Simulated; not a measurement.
# P4Cu2Y2, revPBE: a self-consistent calculation at fixed positions

Program: an electronic-structure code (development build), plane waves with its own PAW datasets. The cell is strained, with displaced atoms. It was generated, and needn't be a real material.

## Input

Lengths are in Å, energies in eV and positions fractional. Keys for the starting density, mixing and convergence are left out.

```yaml
crystal:
  lattice:
    - [2.703987, 2.758695, 0.031778]
    - [2.690005, -2.744863, 0.006717]
    - [-0.07054, -0.045432, -10.086461]
  atoms:
    - { symbol: P, position: [0.26604, 0.298124, 0.976899] }
    - { symbol: P, position: [0.671178, 0.733258, 0.998427] }
    - { symbol: Cu, position: [0.217584, 0.244871, 0.512806] }
    - { symbol: Cu, position: [0.800399, 0.724207, 0.501331] }
    - { symbol: "Y", position: [0.22711, 0.705663, 0.775069] }
    - { symbol: "Y", position: [0.717792, 0.250463, 0.244643] }
    - { symbol: P, position: [0.257885, 0.768238, 0.349291] }
    - { symbol: P, position: [0.696865, 0.173065, 0.667773] }
kpoints:
  mp_grid: { grid: [5, 5, 2], shift: [0.5, 0.5, 0.0] }
magnetization:
  spin_polarized: false
scf:
  occupations: { method: fermi_dirac, width: 0.0117 }
  lower_state_search: "off"
hamiltonian:
  pseudopotentials: { kind: paw }
  xc: revpbe
basis:
  ecutwfc: 420
```

## Result

- Free energy: -24002.7576 eV per cell, -3000.3447 eV per atom (its zero depends on the PAW datasets)
- Energy extrapolated to zero smearing: -24002.7564 eV per cell
- Valence electrons: 80
- k-points at the start of the run: 26
- Spin: not polarised

Electrons near each atom are the smooth valence density's integral over a sphere (radii in Å: P 1.39, Cu 1.40, Y 1.40). The spheres may overlap, only waves up to 11 Å⁻¹ are summed, and the values aren't ionic charges.

| Atom | Electrons |
|---|---|
| P 1 | 4.51 |
| P 2 | 4.43 |
| Cu 3 | 18.64 |
| Cu 4 | 18.65 |
| Y 5 | 8.97 |
| Y 6 | 8.80 |
| P 7 | 4.67 |
| P 8 | 4.62 |

Long-wave Fourier components of the smooth valence density, as its integral over the cell times exp(-iG·r), in electrons:

| h k l | d, Å | Re | Im |
|---|---|---|---|
| 0 0 1 | 10.085 | -30.8 | 2.52 |
| 0 0 2 | 5.043 | 22.1 | 0.34 |
| 1 0 0 | 3.862 | 5.25 | -1.08 |
| 0 1 0 | 3.842 | -3.44 | 0.01 |
| 1 0 -1 | 3.626 | -18.5 | -2.16 |
| 0 1 -1 | 3.595 | 6.80 | 1.68 |
| 1 0 1 | 3.587 | 0.74 | 1.42 |
| 0 1 1 | 3.586 | -6.80 | -0.34 |
| 0 0 3 | 3.362 | -24.9 | 4.87 |
| 1 0 -2 | 3.091 | 3.45 | -0.97 |
| 0 1 -2 | 3.062 | 5.01 | 2.04 |
| 0 1 2 | 3.051 | -8.45 | -0.44 |
| 1 0 2 | 3.042 | 10.8 | -0.75 |
| 1 -1 0 | 2.752 | 16.8 | -3.38 |

This state isn't known to be the ground state.
